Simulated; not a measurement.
# Co2Ti2Ba3, PBE: a self-consistent calculation at fixed positions

Program: an electronic-structure code (development build), plane waves with its own PAW datasets. The cell is a known structure type with other elements put in, at an estimated volume. It was generated, and needn't be a real material.

## Input

Lengths are in Å, energies in eV and positions fractional. Keys for the starting density, mixing and convergence are left out.

```yaml
crystal:
  lattice:
    - [0.0, 0.0, 4.96380342]
    - [4.36017459, 0.0, 0.0]
    - [2.1800868, 9.79188423, -2.48190121]
  atoms:
    - { symbol: Co, position: [0.4378, 0.0622, 0.8756] }
    - { symbol: Co, position: [0.5622, 0.9378, 0.1244] }
    - { symbol: Ti, position: [0.3629, 0.6371, 0.7258] }
    - { symbol: Ti, position: [0.6371, 0.3629, 0.2742] }
    - { symbol: Ba, position: [0.0, 0.5, 0.0] }
    - { symbol: Ba, position: [0.1829, 0.8171, 0.3658] }
    - { symbol: Ba, position: [0.8171, 0.1829, 0.6342] }
kpoints:
  mp_grid: { grid: [4, 4, 2], shift: [0.0, 0.0, 0.5] }
magnetization:
  spin_polarized: false
scf:
  occupations: { method: fermi_dirac }
  lower_state_search: "off"
hamiltonian:
  pseudopotentials: { kind: paw }
  xc: pbe
basis:
  ecutwfc: 420
```

## Result

- Free energy: -33095.7869 eV per cell, -4727.9696 eV per atom (its zero depends on the PAW datasets)
- Energy extrapolated to zero smearing: -33095.5683 eV per cell
- Valence electrons: 88
- k-points at the start of the run: 16
- Spin: not polarised

Electrons near each atom are the smooth valence density's integral over a sphere (radii in Å: Co 1.39, Ti 1.40, Ba 1.40). The spheres may overlap, only waves up to 11 Å⁻¹ are summed, and the values aren't ionic charges.

| Atom | Electrons |
|---|---|
| Co 1 | 16.39 |
| Co 2 | 16.39 |
| Ti 3 | 10.67 |
| Ti 4 | 10.67 |
| Ba 5 | 7.36 |
| Ba 6 | 7.43 |
| Ba 7 | 7.43 |

Long-wave Fourier components of the smooth valence density, as its integral over the cell times exp(-iG·r), in electrons:

| h k l | d, Å | Re | Im |
|---|---|---|---|
| 0 0 1 | 9.792 | 17.1 | 0.00 |
| 0 0 2 | 4.896 | -13.5 | 0.00 |
| 1 0 0 | 4.812 | -28.9 | 0.00 |
| 1 0 -1 | 4.812 | -28.9 | 0.00 |
| 0 1 0 | 4.256 | 14.1 | 0.00 |
| 0 1 1 | 4.256 | 14.1 | 0.00 |
| 1 0 1 | 3.951 | -0.86 | 0.00 |
| 1 0 -2 | 3.951 | -0.86 | 0.00 |
| 0 1 2 | 3.626 | 11.2 | 0.00 |
| 0 1 -1 | 3.626 | 11.2 | 0.00 |
| 1 1 0 | 3.276 | -7.00 | 0.00 |
| 1 -1 -1 | 3.276 | -7.00 | 0.00 |
| 0 0 3 | 3.264 | -1.31 | 0.00 |
| 1 1 1 | 3.107 | -28.8 | 0.00 |

This state isn't known to be the ground state.
